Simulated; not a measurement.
# Cs2Dy2Re2Sb6, r2SCAN: a self-consistent calculation at fixed positions

Program: an electronic-structure code (development build), plane waves with its own PAW datasets. The cell is a known structure type with other elements put in, at an estimated volume. It was generated, and needn't be a real material.

## Input

Lengths are in Å, energies in eV and positions fractional. Keys for the starting density, mixing and convergence are left out.

```yaml
crystal:
  lattice:
    - [4.297753, 0.0, 0.0]
    - [2.148876, -8.190514, 0.0]
    - [0.0, 0.0, -11.391329]
  atoms:
    - { symbol: Cs, position: [0.74425, 0.5115, 0.75] }
    - { symbol: Cs, position: [0.25575, 0.4885, 0.25] }
    - { symbol: Dy, position: [0.0, 0.0, 0.0] }
    - { symbol: Dy, position: [0.0, 0.0, 0.5] }
    - { symbol: Re, position: [0.46051, 0.07898, 0.75] }
    - { symbol: Re, position: [0.53949, 0.92102, 0.25] }
    - { symbol: Sb, position: [0.37729, 0.24542, 0.94335] }
    - { symbol: Sb, position: [0.62271, 0.75458, 0.44335] }
    - { symbol: Sb, position: [0.62271, 0.75458, 0.05665] }
    - { symbol: Sb, position: [0.37729, 0.24542, 0.55665] }
    - { symbol: Sb, position: [0.05894, 0.88212, 0.75] }
    - { symbol: Sb, position: [0.94106, 0.11788, 0.25] }
kpoints:
  mp_grid: { grid: [4, 3, 2], shift: [0.5, 0.5, 0.5] }
magnetization:
  spin_polarized: false
scf:
  occupations: { method: fermi_dirac }
  lower_state_search: standard
hamiltonian:
  pseudopotentials: { kind: paw }
  xc: r2scan
basis:
  ecutwfc: 500
```

## Result

- Free energy: -93357.4868 eV per cell, -7779.7906 eV per atom (its zero depends on the PAW datasets)
- Energy extrapolated to zero smearing: -93357.0998 eV per cell
- Valence electrons: 178
- k-points at the start of the run: 6
- Spin: not polarised

Electrons near each atom are the smooth valence density's integral over a sphere (radii in Å: Cs 1.40, Dy 1.40, Re 1.40, Sb 1.40). The spheres may overlap, only waves up to 11 Å⁻¹ are summed, and the values aren't ionic charges.

| Atom | Electrons |
|---|---|
| Cs 1 | 6.71 |
| Cs 2 | 6.71 |
| Dy 3 | 17.89 |
| Dy 4 | 17.89 |
| Re 5 | 13.54 |
| Re 6 | 13.54 |
| Sb 7 | 13.24 |
| Sb 8 | 13.24 |
| Sb 9 | 13.24 |
| Sb 10 | 13.24 |
| Sb 11 | 13.30 |
| Sb 12 | 13.30 |

Long-wave Fourier components of the smooth valence density, as its integral over the cell times exp(-iG·r), in electrons:

| h k l | d, Å | Re | Im |
|---|---|---|---|
| 0 1 0 | 8.191 | 68.0 | 0.00 |
| 0 1 1 | 6.650 | 12.1 | 0.00 |
| 0 1 -1 | 6.650 | -12.1 | 0.00 |
| 0 0 2 | 5.696 | 9.57 | 0.00 |
| 0 1 2 | 4.676 | 6.23 | 0.00 |
| 0 1 -2 | 4.676 | 6.23 | 0.00 |
| 1 0 0 | 4.157 | -2.09 | 0.00 |
| 1 1 0 | 4.157 | -2.09 | 0.00 |
| 0 2 0 | 4.095 | 9.15 | 0.00 |
| 1 0 1 | 3.905 | 14.2 | 0.00 |
| 1 0 -1 | 3.905 | -14.2 | 0.00 |
| 1 1 1 | 3.905 | -14.2 | 0.00 |
| 1 1 -1 | 3.905 | 14.2 | 0.00 |
| 0 2 1 | 3.854 | -1.97 | 0.00 |

This state isn't known to be the ground state.
